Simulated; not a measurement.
# PdNiF6, PBE +U with spin-orbit coupling: a self-consistent calculation at fixed positions

Program: an electronic-structure code (development build), plane waves with its own PAW datasets. The cell is a known structure type with other elements put in, at an estimated volume. It was generated, and needn't be a real material.

## Input

Lengths are in Å, energies in eV and positions fractional. Keys for the starting density, mixing and convergence are left out.

```yaml
crystal:
  lattice:
    - [4.980662, 0.0, 0.0]
    - [-2.490331, 4.313384, 0.0]
    - [0.0, -2.875586, 4.71769]
  atoms:
    - { symbol: Pd, position: [0.0, 0.0, 0.0], spin: 1, spin_axis: [0.0, -0.52047, 0.85388] }
    - { symbol: Ni, position: [0.5, 0.0, 0.5], spin: 2, spin_axis: [0.0, -0.52047, 0.85388] }
    - { symbol: F, position: [0.2743, 0.1651, 0.7361] }
    - { symbol: F, position: [0.571, 0.8453, 0.7361] }
    - { symbol: F, position: [0.8908, 0.4618, 0.7361] }
    - { symbol: F, position: [0.7257, 0.8349, 0.2639] }
    - { symbol: F, position: [0.429, 0.1547, 0.2639] }
    - { symbol: F, position: [0.1092, 0.5382, 0.2639] }
kpoints:
  mp_grid: { grid: [4, 5, 4], shift: [0.0, 0.0, 0.0] }
magnetization:
  noncollinear: true
  spin_orbit: true
scf:
  occupations: { method: fermi_dirac }
hamiltonian:
  pseudopotentials: { kind: paw_fr }
  xc: pbe
  hubbard:
    projectors: all-electron-ortho-atomic
    sites: [{ species: Ni, l: d, u_eff: 1.76 }]
basis:
  ecutwfc: 420
```

## Result

- Free energy: -17658.8254 eV per cell, -2207.3532 eV per atom (its zero depends on the PAW datasets)
- Energy extrapolated to zero smearing: -17658.7871 eV per cell
- Valence electrons: 78
- k-points at the start of the run: 42
- Spin: spinor wavefunctions
- Total spin moment of the cell: about (0.1, -2.0, 0.0) μB

Electrons near each atom are the smooth valence density's integral over a sphere (radii in Å: Pd 1.40, Ni 1.38, F 0.96). The spheres may overlap, only waves up to 11 Å⁻¹ are summed, and the values aren't ionic charges. The spin moments are the program's own, under a smooth weight round each atom that overlaps its neighbours', so an atom can show some of a neighbour's spin and they needn't add up to the total.

| Atom | Electrons | Spin moment (x, y, z), μB |
|---|---|---|
| Pd 1 | 16.81 | 0.11, -0.40, 0.00 |
| Ni 2 | 18.33 | -0.03, -1.16, 0.01 |
| F 3 | 6.63 | 0.01, -0.12, 0.00 |
| F 4 | 6.63 | 0.01, -0.12, 0.00 |
| F 5 | 6.63 | 0.01, -0.12, 0.00 |
| F 6 | 6.63 | 0.01, -0.12, 0.00 |
| F 7 | 6.63 | 0.01, -0.12, 0.00 |
| F 8 | 6.63 | 0.01, -0.12, 0.00 |

Eigenvalues of the Hubbard occupation matrices (spin and orbital together):

- Ni 2 3d: 0.27 0.27 0.81 0.81 0.96 0.96 0.99 1.00 1.00 1.00

Long-wave Fourier components of the smooth valence density, as its integral over the cell times exp(-iG·r), in electrons:

| h k l | d, Å | Re | Im |
|---|---|---|---|
| 0 0 1 | 4.718 | -4.33 | 0.00 |
| 0 1 -1 | 4.126 | -4.69 | 0.00 |
| 1 0 0 | 4.126 | -4.69 | 0.00 |
| 1 -1 0 | 4.126 | -4.69 | 0.00 |
| 0 1 0 | 3.683 | 28.5 | 0.00 |
| 1 0 -1 | 3.683 | 28.5 | 0.00 |
| 1 -1 1 | 3.683 | 28.5 | 0.00 |
| 1 0 1 | 2.736 | 22.7 | 0.00 |
| 1 -1 -1 | 2.736 | 22.7 | 0.00 |
| 0 1 -2 | 2.736 | 22.7 | 0.00 |
| 1 1 -1 | 2.490 | 7.81 | 0.00 |
| 1 -2 1 | 2.490 | 7.81 | 0.00 |
| 2 -1 0 | 2.490 | 7.81 | 0.00 |
| 0 1 1 | 2.366 | -0.09 | 0.00 |

This state isn't known to be the ground state.
